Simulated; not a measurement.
# Zn8Se7, r2SCAN: a self-consistent calculation at fixed positions

Program: an electronic-structure code (development build), plane waves with its own PAW datasets. The cell is a crystal's, with a point defect. It was generated, and needn't be a real material.

## Input

Lengths are in Å, energies in eV and positions fractional. Keys for the starting density, mixing and convergence are left out.

```yaml
crystal:
  lattice:
    - [0.0, 5.67489338, 5.67489338]
    - [5.67489338, 0.0, 5.67489338]
    - [5.67489338, 5.67489338, 0.0]
  atoms:
    - { symbol: Zn, position: [0.0, 0.0, 0.0] }
    - { symbol: Zn, position: [0.0, 0.0, 0.5] }
    - { symbol: Zn, position: [0.0, 0.5, 0.0] }
    - { symbol: Zn, position: [0.0, 0.5, 0.5], spin: 0.25 }
    - { symbol: Zn, position: [0.5, 0.0, 0.0] }
    - { symbol: Zn, position: [0.5, 0.0, 0.5], spin: 0.25 }
    - { symbol: Zn, position: [0.5, 0.5, 0.0], spin: 0.25 }
    - { symbol: Zn, position: [0.5, 0.5, 0.5], spin: 0.25 }
    - { symbol: Se, position: [0.125, 0.125, 0.125] }
    - { symbol: Se, position: [0.125, 0.125, 0.625] }
    - { symbol: Se, position: [0.125, 0.625, 0.125] }
    - { symbol: Se, position: [0.125, 0.625, 0.625] }
    - { symbol: Se, position: [0.625, 0.125, 0.125] }
    - { symbol: Se, position: [0.625, 0.125, 0.625] }
    - { symbol: Se, position: [0.625, 0.625, 0.125] }
kpoints:
  mp_grid: { grid: [3, 3, 3], shift: [0.0, 0.0, 0.0] }
magnetization:
  spin_polarized: true
scf:
  occupations: { method: fermi_dirac, width: 0.0263 }
hamiltonian:
  pseudopotentials: { kind: paw }
  xc: r2scan
basis:
  ecutwfc: 500
total_charge: 1
```

## Result

- Free energy: -64968.1560 eV per cell, -4331.2104 eV per atom (its zero depends on the PAW datasets)
- Energy extrapolated to zero smearing: -64968.1534 eV per cell
- Valence electrons: 207
- k-points at the start of the run: 4
- Spin: collinear, with every site's spin moment under 0.01 μB

Electrons near each atom are the smooth valence density's integral over a sphere (radii in Å: Zn 1.40, Se 1.40). The spheres may overlap, only waves up to 11 Å⁻¹ are summed, and the values aren't ionic charges.

| Atom | Electrons |
|---|---|
| Zn 1 | 11.21 |
| Zn 2 | 11.21 |
| Zn 3 | 11.21 |
| Zn 4 | 11.01 |
| Zn 5 | 11.21 |
| Zn 6 | 11.01 |
| Zn 7 | 11.01 |
| Zn 8 | 11.01 |
| Se 9 | 15.11 |
| Se 10 | 15.10 |
| Se 11 | 15.10 |
| Se 12 | 15.10 |
| Se 13 | 15.10 |
| Se 14 | 15.10 |
| Se 15 | 15.10 |

Long-wave Fourier components of the smooth valence density, as its integral over the cell times exp(-iG·r), in electrons:

| h k l | d, Å | Re | Im |
|---|---|---|---|
| 0 0 1 | 6.553 | 10.5 | -10.4 |
| 0 1 0 | 6.553 | 10.5 | -10.4 |
| 1 0 0 | 6.553 | 10.5 | -10.4 |
| 1 1 1 | 6.553 | -10.5 | -10.4 |
| 0 1 1 | 5.675 | 0.00 | 14.3 |
| 1 0 1 | 5.675 | 0.00 | 14.3 |
| 1 1 0 | 5.675 | 0.00 | 14.3 |
| 0 1 -1 | 4.013 | -12.8 | 0.00 |
| 1 0 -1 | 4.013 | -12.8 | 0.00 |
| 1 1 2 | 4.013 | 12.8 | 0.00 |
| 1 2 1 | 4.013 | 12.8 | 0.00 |
| 1 -1 0 | 4.013 | -12.8 | 0.00 |
| 2 1 1 | 4.013 | 12.8 | 0.00 |
| 0 1 2 | 3.422 | -8.33 | -8.36 |

This state isn't known to be the ground state.
